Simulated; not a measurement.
# N4Cd2, PBE0: a self-consistent calculation at fixed positions

Program: an electronic-structure code (development build), plane waves with its own PAW datasets. The cell is a known structure type with other elements put in, then strained and with its atoms displaced. It was generated, and needn't be a real material.

## Input

Lengths are in Å, energies in eV and positions fractional. Keys for the starting density, mixing and convergence are left out.

```yaml
crystal:
  lattice:
    - [-8.3e-05, 3.229445, 3.227982]
    - [3.22245, 0.002892, 3.225008]
    - [3.224423, 3.228443, 0.000919]
  atoms:
    - { symbol: "N", position: [0.67782, 0.71546, 0.521792] }
    - { symbol: "N", position: [0.107124, 0.558672, 0.635004] }
    - { symbol: "N", position: [0.640484, 0.583356, 0.134548] }
    - { symbol: "N", position: [0.666544, 0.079226, 0.675387] }
    - { symbol: Cd, position: [0.001615, 0.95659, 0.993246] }
    - { symbol: Cd, position: [0.334903, 0.267698, 0.156343] }
kpoints:
  mp_grid: { grid: [3, 3, 3], shift: [0, 0, 0] }
magnetization:
  spin_polarized: false
scf:
  occupations: { method: gaussian, width: 0.0755 }
hamiltonian:
  pseudopotentials: { kind: paw }
  xc: pbe0
basis:
  ecutwfc: 420
```

## Result

The hybrid ran on the mesh above. Its free energy and density were then corrected to a 5×5×5 mesh, by adding the change that a PBE run showed between the two meshes.

- Free energy: -18032.6939 eV per cell, -3005.4490 eV per atom (its zero depends on the PAW datasets)
- Valence electrons: 60
- k-points at the start of the run: 14
- Spin: not polarised

Electrons near each atom are the smooth valence density's integral over a sphere (radii in Å: N 1.02, Cd 1.40). The spheres may overlap, only waves up to 11 Å⁻¹ are summed, and the values aren't ionic charges.

| Atom | Electrons |
|---|---|
| N 1 | 4.45 |
| N 2 | 4.36 |
| N 3 | 4.37 |
| N 4 | 4.42 |
| Cd 5 | 18.90 |
| Cd 6 | 18.82 |

Long-wave Fourier components of the smooth valence density, as its integral over the cell times exp(-iG·r), in electrons:

| h k l | d, Å | Re | Im |
|---|---|---|---|
| 1 0 0 | 3.726 | 4.36 | -5.90 |
| 1 1 1 | 3.726 | 11.6 | 13.3 |
| 0 0 1 | 3.725 | 18.1 | -8.03 |
| 0 1 0 | 3.722 | 8.63 | -5.87 |
| 1 0 1 | 3.228 | -0.36 | 0.40 |
| 1 1 0 | 3.226 | -1.54 | 13.0 |
| 0 1 1 | 3.224 | 1.81 | -1.94 |
| 2 1 1 | 2.283 | 19.4 | -4.05 |
| 1 1 2 | 2.281 | 19.0 | 7.59 |
| 1 0 -1 | 2.281 | 14.1 | -12.4 |
| 0 1 -1 | 2.280 | 17.1 | -7.76 |
| 1 -1 0 | 2.280 | 20.4 | -5.64 |
| 1 2 1 | 2.280 | 19.0 | 8.50 |
| 2 1 2 | 1.947 | 13.1 | -7.35 |

This state isn't known to be the ground state.
